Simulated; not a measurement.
# Cr4Si2O8, PBE +U: a self-consistent calculation at fixed positions

Program: an electronic-structure code (development build), plane waves with its own PAW datasets. The cell is strained, with displaced atoms. It was generated, and needn't be a real material.

## Input

Lengths are in Å, energies in eV and positions fractional. Keys for the starting density, mixing and convergence are left out.

```yaml
crystal:
  lattice:
    - [-2.830535, 0.011199, 4.759171]
    - [2.801791, 0.021531, 4.742075]
    - [2.826281, 5.579339, 0.010515]
  atoms:
    - { symbol: Cr, position: [0.465093, 0.506872, 0.242027], spin: 3.0 }
    - { symbol: Cr, position: [0.76508, 0.738257, 0.256845], spin: 3.0 }
    - { symbol: Cr, position: [0.521263, 0.518418, 0.737375], spin: 3.0 }
    - { symbol: Cr, position: [0.231709, 0.246427, 0.752694], spin: -3.0 }
    - { symbol: Si, position: [0.14726, 0.148966, 0.258356], spin: 0.0 }
    - { symbol: Si, position: [0.879461, 0.882975, 0.740518], spin: 0.0 }
    - { symbol: O, position: [0.320052, 0.152149, 0.101245], spin: 0.0 }
    - { symbol: O, position: [0.148667, 0.307622, 0.408768], spin: 0.0 }
    - { symbol: O, position: [0.260553, 0.780086, 0.401955], spin: 0.0 }
    - { symbol: O, position: [0.752952, 0.254148, 0.087969], spin: 0.0 }
    - { symbol: O, position: [0.673249, 0.858352, 0.883979], spin: 0.0 }
    - { symbol: O, position: [0.866524, 0.677038, 0.608942], spin: 0.0 }
    - { symbol: O, position: [0.742396, 0.222223, 0.60127], spin: 0.0 }
    - { symbol: O, position: [0.214743, 0.742577, 0.898761], spin: 0.0 }
kpoints:
  mp_grid: { grid: [4, 4, 3], shift: [0.0, 0.0, 0.0] }
magnetization:
  spin_polarized: true
scf:
  occupations: { method: methfessel_paxton, width: 0.0318 }
hamiltonian:
  pseudopotentials: { kind: paw }
  xc: pbe
  hubbard:
    projectors: all-electron-ortho-atomic
    sites: [{ species: Cr, l: d, u_eff: 1.89 }]
basis:
  ecutwfc: 420
```

## Result

- Free energy: -19323.5287 eV per cell, -1380.2520 eV per atom (its zero depends on the PAW datasets)
- Energy extrapolated to zero smearing: -19323.5287 eV per cell
- Valence electrons: 112
- k-points at the start of the run: 26
- Spin: collinear
- Total spin moment of the cell: about 0.0 μB

Electrons near each atom are the smooth valence density's integral over a sphere (radii in Å: Cr 1.40, Si 1.40, O 0.95). The spheres may overlap, only waves up to 11 Å⁻¹ are summed, and the values aren't ionic charges. The spin moments are the program's own, from other spheres that don't overlap.

| Atom | Electrons | Spin moment, μB |
|---|---|---|
| Cr 1 | 13.49 | -2.83 |
| Cr 2 | 13.27 | 2.96 |
| Cr 3 | 13.55 | 2.85 |
| Cr 4 | 13.47 | -2.94 |
| Si 5 | 7.71 | 0.00 |
| Si 6 | 8.25 | 0.00 |
| O 7 | 5.94 | -0.01 |
| O 8 | 6.05 | -0.01 |
| O 9 | 5.84 | 0.01 |
| O 10 | 5.70 | 0.02 |
| O 11 | 5.84 | 0.01 |
| O 12 | 5.93 | 0.01 |
| O 13 | 5.94 | -0.01 |
| O 14 | 5.92 | -0.01 |

Long-wave Fourier components of the smooth valence density, as its integral over the cell times exp(-iG·r), in electrons:

| h k l | d, Å | Re | Im |
|---|---|---|---|
| 0 0 1 | 5.574 | -1.05 | 1.42 |
| 1 1 0 | 4.750 | -0.65 | -0.93 |
| 1 0 0 | 4.454 | -14.6 | -1.38 |
| 1 0 -1 | 4.453 | -11.8 | -1.56 |
| 0 1 1 | 4.444 | 14.7 | 0.30 |
| 0 1 0 | 4.423 | -16.7 | 1.09 |
| 1 1 1 | 3.628 | -1.68 | 1.37 |
| 1 1 -1 | 3.603 | 2.49 | 1.42 |
| 0 1 2 | 2.955 | 2.07 | -0.30 |
| 1 0 1 | 2.952 | -1.76 | 0.71 |
| 1 0 -2 | 2.951 | 1.01 | -2.64 |
| 0 1 -1 | 2.936 | -1.64 | -1.73 |
| 1 -1 -1 | 2.816 | -0.53 | -0.13 |
| 0 0 2 | 2.787 | -27.0 | -1.13 |

This state isn't known to be the ground state.
